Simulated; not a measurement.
# SAl2Se4, r2SCAN: a self-consistent calculation at fixed positions

Program: an electronic-structure code (development build), plane waves with its own PAW datasets. The cell is a known structure type with other elements put in, then strained and with its atoms displaced. It was generated, and needn't be a real material.

## Input

Lengths are in Å, energies in eV and positions fractional. Keys for the starting density, mixing and convergence are left out.

```yaml
crystal:
  lattice:
    - [-0.02757, 5.603656, -0.000559]
    - [5.570467, -0.02757, 0.005297]
    - [2.766202, 2.788596, -5.521865]
  atoms:
    - { symbol: S, position: [0.972937, 0.993022, 0.017668] }
    - { symbol: Al, position: [0.799271, 0.236885, 0.44488] }
    - { symbol: Se, position: [0.445294, 0.40037, 0.650548] }
    - { symbol: Se, position: [0.585946, 0.130684, 0.239609] }
    - { symbol: Se, position: [0.887768, 0.86277, 0.735503] }
    - { symbol: Se, position: [0.133699, 0.595835, 0.312434] }
    - { symbol: Al, position: [0.458453, 0.46607, 0.007584] }
kpoints:
  mp_grid: { grid: [4, 4, 3], shift: [0.0, 0.5, 0.5] }
magnetization:
  spin_polarized: false
scf:
  occupations: { method: cold, width: 0.015 }
  lower_state_search: "off"
hamiltonian:
  pseudopotentials: { kind: paw }
  xc: r2scan
basis:
  ecutwfc: 500
```

## Result

- Free energy: -23900.4758 eV per cell, -3414.3537 eV per atom (its zero depends on the PAW datasets)
- Energy extrapolated to zero smearing: -23900.4757 eV per cell
- Valence electrons: 76
- k-points at the start of the run: 24
- Spin: not polarised

Electrons near each atom are the smooth valence density's integral over a sphere (radii in Å: S 1.32, Al 1.40, Se 1.40). The spheres may overlap, only waves up to 11 Å⁻¹ are summed, and the values aren't ionic charges.

| Atom | Electrons |
|---|---|
| S 1 | 5.07 |
| Al 2 | 2.32 |
| Se 3 | 15.01 |
| Se 4 | 15.17 |
| Se 5 | 14.97 |
| Se 6 | 15.03 |
| Al 7 | 2.08 |

Long-wave Fourier components of the smooth valence density, as its integral over the cell times exp(-iG·r), in electrons:

| h k l | d, Å | Re | Im |
|---|---|---|---|
| 0 0 1 | 5.524 | -9.37 | -2.71 |
| 1 0 1 | 4.998 | -2.20 | 7.85 |
| 1 0 0 | 4.997 | -1.84 | 2.90 |
| 0 1 0 | 4.978 | -1.29 | -1.53 |
| 0 1 1 | 4.970 | 6.33 | 2.01 |
| 1 -1 0 | 3.970 | 3.87 | -5.16 |
| 1 1 1 | 3.931 | 2.55 | -0.56 |
| 1 -1 1 | 3.226 | 3.75 | 41.9 |
| 1 -1 -1 | 3.222 | -3.78 | -40.1 |
| 1 1 0 | 3.205 | 6.36 | 43.6 |
| 1 1 2 | 3.201 | 9.76 | -39.8 |
| 1 0 2 | 3.078 | 5.54 | 9.39 |
| 1 0 -1 | 3.077 | 9.73 | 2.76 |
| 0 1 -1 | 3.075 | 16.1 | -0.05 |

This state isn't known to be the ground state.
